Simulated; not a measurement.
# InS, PBE: a self-consistent calculation at fixed positions

Program: an electronic-structure code (development build), plane waves with its own PAW datasets. The cell is a known structure type with other elements put in, then strained and with its atoms displaced. It was generated, and needn't be a real material.

## Input

Lengths are in Å, energies in eV and positions fractional. Keys for the starting density, mixing and convergence are left out.

```yaml
crystal:
  lattice:
    - [0.019059, 2.76888, 2.720655]
    - [2.760948, 0.004567, 2.735146]
    - [2.785438, 2.807862, -0.019923]
  atoms:
    - { symbol: In, position: [0.977451, 0.982342, 0.035378] }
    - { symbol: S, position: [0.469521, 0.502688, 0.507068] }
kpoints:
  mp_grid: { grid: [6, 6, 6], shift: [0.5, 0.5, 0.5] }
magnetization:
  spin_polarized: false
scf:
  occupations: { method: fermi_dirac }
  lower_state_search: "off"
hamiltonian:
  pseudopotentials: { kind: paw }
  xc: pbe
basis:
  ecutwfc: 420
```

## Result

- Free energy: -6500.6454 eV per cell, -3250.3227 eV per atom (its zero depends on the PAW datasets)
- Energy extrapolated to zero smearing: -6500.6281 eV per cell
- Valence electrons: 19
- k-points at the start of the run: 108
- Spin: not polarised

Electrons near each atom are the smooth valence density's integral over a sphere (radii in Å: In 1.40, S 1.32). The spheres may overlap, only waves up to 11 Å⁻¹ are summed, and the values aren't ionic charges.

| Atom | Electrons |
|---|---|
| In 1 | 11.40 |
| S 2 | 5.33 |

Long-wave Fourier components of the smooth valence density, as its integral over the cell times exp(-iG·r), in electrons:

| h k l | d, Å | Re | Im |
|---|---|---|---|
| 0 0 1 | 3.221 | 4.84 | -1.63 |
| 1 1 1 | 3.191 | 5.04 | -0.13 |
| 0 1 0 | 3.184 | 4.97 | 0.92 |
| 1 0 0 | 3.162 | 4.98 | 0.57 |
| 1 0 1 | 2.786 | 9.31 | -0.21 |
| 0 1 1 | 2.763 | 9.22 | -0.91 |
| 1 1 0 | 2.738 | 8.91 | 2.11 |
| 1 1 2 | 1.977 | 5.33 | -0.83 |
| 0 1 -1 | 1.965 | 5.09 | 1.54 |
| 1 0 -1 | 1.947 | 4.93 | 1.79 |
| 1 -1 0 | 1.947 | 5.23 | 0.28 |
| 1 2 1 | 1.943 | 5.18 | 0.72 |
| 2 1 1 | 1.941 | 5.11 | 0.99 |
| 1 0 2 | 1.689 | 3.24 | -1.10 |

This state isn't known to be the ground state.
